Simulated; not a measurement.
# CoLa, ωPBEh: a self-consistent calculation at fixed positions

Program: an electronic-structure code (development build), plane waves with its own PAW datasets. The cell is a known structure type with other elements put in, at an estimated volume. It was generated, and needn't be a real material.

## Input

Lengths are in Å, energies in eV and positions fractional. Keys for the starting density, mixing and convergence are left out.

```yaml
crystal:
  lattice:
    - [-2.891966, 2.936217, 0.0]
    - [2.891966, 0.0, 3.156434]
    - [2.891966, 2.936217, 0.0]
  atoms:
    - { symbol: Co, position: [0.0, 0.0, 0.0], spin: 3.0 }
    - { symbol: La, position: [0.5, 0.0, 0.5] }
kpoints:
  mp_grid: { grid: [5, 6, 5], shift: [0, 0, 0] }
magnetization:
  spin_polarized: true
scf:
  occupations: { method: fermi_dirac }
hamiltonian:
  pseudopotentials: { kind: paw }
  xc: wpbeh
basis:
  ecutwfc: 420
```

## Result

- Free energy: -11374.1893 eV per cell, -5687.0947 eV per atom (its zero depends on the PAW datasets)
- Energy extrapolated to zero smearing: -11374.1651 eV per cell
- Valence electrons: 28
- k-points at the start of the run: 48
- Spin: collinear
- Total spin moment of the cell: about 1.1 μB

Electrons near each atom are the smooth valence density's integral over a sphere (radii in Å: Co 1.39, La 1.40). The spheres may overlap, only waves up to 11 Å⁻¹ are summed, and the values aren't ionic charges. The spin moments are the program's own, from other spheres that don't overlap.

| Atom | Electrons | Spin moment, μB |
|---|---|---|
| Co 1 | 16.35 | 1.83 |
| La 2 | 8.19 | -0.21 |

Long-wave Fourier components of the smooth valence density, as its integral over the cell times exp(-iG·r), in electrons:

| h k l | d, Å | Re | Im |
|---|---|---|---|
| 0 0 1 | 3.451 | 8.53 | 0.00 |
| 1 0 0 | 3.451 | 8.54 | 0.00 |
| 1 -1 0 | 3.451 | 8.53 | 0.00 |
| 0 1 1 | 3.451 | 8.54 | 0.00 |
| 0 1 0 | 3.156 | 17.2 | 0.00 |
| 1 0 1 | 2.936 | 16.2 | 0.00 |
| 1 -1 -1 | 2.892 | 16.0 | 0.00 |
| 1 1 1 | 2.150 | 12.1 | 0.00 |
| 1 -1 1 | 2.150 | 12.0 | 0.00 |
| 1 0 -1 | 2.132 | 11.9 | 0.00 |
| 1 -2 -1 | 2.132 | 11.9 | 0.00 |
| 0 1 2 | 2.060 | 11.4 | 0.00 |
| 2 -1 0 | 2.060 | 11.4 | 0.00 |
| 0 1 -1 | 1.874 | 8.07 | 0.00 |

This state isn't known to be the ground state.
